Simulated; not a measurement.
# Al2N6Ti8, PBE: a self-consistent calculation at fixed positions

Program: an electronic-structure code (development build), plane waves with its own PAW datasets. The cell is disordered. It was generated, and needn't be a real material.

## Input

Lengths are in Å, energies in eV and positions fractional. Keys for the starting density, mixing and convergence are left out.

```yaml
crystal:
  lattice:
    - [6.492264, 1.376982, -0.740855]
    - [0.853176, 5.513451, 0.645434]
    - [1.676271, 0.068021, 5.679945]
  atoms:
    - { symbol: Al, position: [0.614415, 0.28178, 0.674145] }
    - { symbol: Al, position: [0.193754, 0.133084, 0.49991] }
    - { symbol: "N", position: [0.636541, 0.776197, 0.023572] }
    - { symbol: "N", position: [0.251145, 0.538409, 0.015312] }
    - { symbol: Ti, position: [0.94904, 0.132895, 0.866569] }
    - { symbol: Ti, position: [0.863527, 0.3136, 0.312433] }
    - { symbol: Ti, position: [0.809576, 0.692038, 0.671948] }
    - { symbol: Ti, position: [0.971042, 0.749194, 0.220022] }
    - { symbol: Ti, position: [0.395732, 0.741629, 0.72935] }
    - { symbol: Ti, position: [0.565751, 0.042936, 0.315712] }
    - { symbol: Ti, position: [0.436848, 0.553903, 0.324375] }
    - { symbol: Ti, position: [0.33649, 0.148069, 0.951305] }
    - { symbol: "N", position: [0.084119, 0.694859, 0.814196] }
    - { symbol: "N", position: [0.144277, 0.522925, 0.53879] }
    - { symbol: "N", position: [0.998402, 0.93865, 0.504414] }
    - { symbol: "N", position: [0.209249, 0.927968, 0.242416] }
kpoints:
  mp_grid: { grid: [3, 4, 3], shift: [0.5, 0.0, 0.5] }
magnetization:
  spin_polarized: false
scf:
  occupations: { method: fermi_dirac }
  lower_state_search: "off"
hamiltonian:
  pseudopotentials: { kind: paw }
  xc: pbe
basis:
  ecutwfc: 420
```

## Result

- Free energy: -23371.5110 eV per cell, -1460.7194 eV per atom (its zero depends on the PAW datasets)
- Energy extrapolated to zero smearing: -23371.2899 eV per cell
- Valence electrons: 132
- k-points at the start of the run: 19
- Spin: not polarised

Electrons near each atom are the smooth valence density's integral over a sphere (radii in Å: Al 1.40, N 1.02, Ti 1.40). The spheres may overlap, only waves up to 11 Å⁻¹ are summed, and the values aren't ionic charges.

| Atom | Electrons |
|---|---|
| Al 1 | 2.51 |
| Al 2 | 3.02 |
| N 3 | 4.60 |
| N 4 | 4.81 |
| Ti 5 | 10.98 |
| Ti 6 | 11.10 |
| Ti 7 | 11.12 |
| Ti 8 | 11.20 |
| Ti 9 | 11.22 |
| Ti 10 | 11.04 |
| Ti 11 | 11.06 |
| Ti 12 | 11.07 |
| N 13 | 4.74 |
| N 14 | 4.68 |
| N 15 | 4.81 |
| N 16 | 4.79 |

Long-wave Fourier components of the smooth valence density, as its integral over the cell times exp(-iG·r), in electrons:

| h k l | d, Å | Re | Im |
|---|---|---|---|
| 1 0 0 | 6.237 | 6.39 | -4.18 |
| 0 0 1 | 5.796 | -1.22 | -6.66 |
| 0 1 0 | 5.252 | 4.38 | 15.8 |
| 1 1 0 | 4.849 | 3.44 | 2.33 |
| 1 0 1 | 4.537 | 4.04 | -5.24 |
| 1 1 1 | 4.158 | 2.48 | -5.36 |
| 0 1 1 | 4.136 | 0.62 | -5.95 |
| 1 0 -1 | 4.005 | -4.99 | -12.9 |
| 0 1 -1 | 3.687 | 15.1 | -5.82 |
| 1 -1 0 | 3.505 | -1.48 | 2.76 |
| 1 1 -1 | 3.395 | -14.1 | 1.89 |
| 2 1 0 | 3.159 | 11.8 | -2.41 |
| 2 0 0 | 3.119 | 12.1 | 21.1 |
| 2 1 1 | 3.034 | 5.79 | 7.43 |

This state isn't known to be the ground state.
